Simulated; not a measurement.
# Bi2YIO4, a composed functional: a self-consistent calculation at fixed positions

Program: an electronic-structure code (development build), plane waves with its own PAW datasets. The cell is strained, with displaced atoms. It was generated, and needn't be a real material.

## Input

Lengths are in Å, energies in eV and positions fractional. Keys for the starting density, mixing and convergence are left out.

```yaml
crystal:
  lattice:
    - [3.91927, -0.069694, -0.03396]
    - [-0.069694, 3.865484, 0.036538]
    - [-0.083224, 0.089542, 9.553174]
  atoms:
    - { symbol: Bi, position: [0.501167, 0.487891, 0.758405] }
    - { symbol: Bi, position: [0.50425, 0.509504, 0.268032] }
    - { symbol: "Y", position: [0.985437, 0.013177, 0.990576] }
    - { symbol: I, position: [0.981764, 0.990552, 0.498731] }
    - { symbol: O, position: [0.532544, 0.967193, 0.854732] }
    - { symbol: O, position: [0.006923, 0.457503, 0.862492] }
    - { symbol: O, position: [0.511379, 0.977112, 0.149762] }
    - { symbol: O, position: [0.008459, 0.491346, 0.13604] }
kpoints:
  mp_grid: { grid: [5, 5, 2], shift: [0.0, 0.0, 0.5] }
magnetization:
  spin_polarized: false
scf:
  occupations: { method: fermi_dirac }
  lower_state_search: "off"
hamiltonian:
  pseudopotentials: { kind: paw }
  xc: { exchange: r2scan, correlation: pbesol }
basis:
  ecutwfc: 500
```

## Result

- Free energy: -38541.6776 eV per cell, -4817.7097 eV per atom (its zero depends on the PAW datasets)
- Energy extrapolated to zero smearing: -38541.6776 eV per cell
- Valence electrons: 82
- k-points at the start of the run: 25
- Spin: not polarised

Electrons near each atom are the smooth valence density's integral over a sphere (radii in Å: Bi 1.40, Y 1.40, I 1.40, O 0.95). The spheres may overlap, only waves up to 11 Å⁻¹ are summed, and the values aren't ionic charges.

| Atom | Electrons |
|---|---|
| Bi 1 | 12.82 |
| Bi 2 | 12.66 |
| Y 3 | 9.01 |
| I 4 | 15.16 |
| O 5 | 5.84 |
| O 6 | 5.84 |
| O 7 | 5.74 |
| O 8 | 5.71 |

Long-wave Fourier components of the smooth valence density, as the integral over the cell of the density times exp(-iG·r), in electrons:

| h k l | d, Å | Re | Im |
|---|---|---|---|
| 0 0 1 | 9.551 | 7.80 | 0.39 |
| 0 0 2 | 4.775 | -5.19 | 4.71 |
| 1 0 0 | 3.917 | -0.47 | 3.29 |
| 0 1 0 | 3.863 | -0.47 | 0.14 |
| 1 0 -1 | 3.646 | -3.62 | -0.70 |
| 0 1 1 | 3.604 | -3.34 | -1.05 |
| 1 0 1 | 3.603 | -4.40 | 0.14 |
| 0 1 -1 | 3.559 | -6.98 | -1.45 |
| 0 0 3 | 3.184 | -20.4 | 0.55 |
| 1 0 -2 | 3.054 | 33.2 | 2.95 |
| 0 1 2 | 3.031 | 30.5 | -1.45 |
| 1 0 2 | 3.004 | 31.2 | -0.72 |
| 0 1 -2 | 2.977 | 28.6 | 1.78 |
| 1 -1 0 | 2.801 | 12.0 | 5.51 |

This state isn't known to be the ground state.
